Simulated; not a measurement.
# Th, HSE06 with spin-orbit coupling: a self-consistent calculation at fixed positions

Program: an electronic-structure code (development build), plane waves with its own PAW datasets. The cell matches entry 9008553 of the Crystallography Open Database, at 0.980 times its volume per atom.

## Input

Lengths are in Å, energies in eV and positions fractional. Keys for the starting density, mixing and convergence are left out.

```yaml
crystal:
  lattice:
    - [-2.041137, 2.041137, 2.041137]
    - [2.041137, -2.041137, 2.041137]
    - [2.041137, 2.041137, -2.041137]
  atoms:
    - { symbol: Th, position: [0.0, 0.0, 0.0] }
kpoints:
  mp_grid: { grid: [4, 4, 4], shift: [0, 0, 0] }
magnetization:
  noncollinear: true
  spin_orbit: true
scf:
  occupations: { method: fermi_dirac, width: 0.0512 }
hamiltonian:
  pseudopotentials: { kind: paw_fr }
  xc: hse06
basis:
  ecutwfc: 420
```

## Result

The hybrid ran on the mesh above. Its free energy and density were then corrected to a 6×6×6 mesh, by adding the change that a PBE run showed between the two meshes.

- Free energy: -13267.9698 eV per cell, -13267.9698 eV per atom (its zero depends on the PAW datasets)
- Valence electrons: 12
- k-points at the start of the run: 8
- Spin: spinor wavefunctions, with every site's spin moment under 0.01 μB

Electrons near each atom are the smooth valence density's integral over a sphere (radii in Å: Th 1.40). The spheres may overlap, only waves up to 11 Å⁻¹ are summed, and the values aren't ionic charges.

| Atom | Electrons |
|---|---|
| Th 1 | 8.52 |

Long-wave Fourier components of the smooth valence density, as its integral over the cell times exp(-iG·r), in electrons:

| h k l | d, Å | Re | Im |
|---|---|---|---|
| 0 0 1 | 2.887 | 3.39 | 0.00 |
| 0 1 0 | 2.887 | 3.39 | 0.00 |
| 0 1 -1 | 2.887 | 3.39 | 0.00 |
| 1 0 0 | 2.887 | 3.39 | 0.00 |
| 1 0 -1 | 2.887 | 3.39 | 0.00 |
| 1 -1 0 | 2.887 | 3.39 | 0.00 |
| 1 1 -1 | 2.041 | 1.16 | 0.00 |
| 1 -1 1 | 2.041 | 1.16 | 0.00 |
| 1 -1 -1 | 2.041 | 1.16 | 0.00 |
| 0 1 1 | 1.667 | 0.18 | 0.00 |
| 0 1 -2 | 1.667 | 0.18 | 0.00 |
| 0 2 -1 | 1.667 | 0.18 | 0.00 |
| 1 0 1 | 1.667 | 0.18 | 0.00 |
| 1 0 -2 | 1.667 | 0.18 | 0.00 |

This state isn't known to be the ground state.
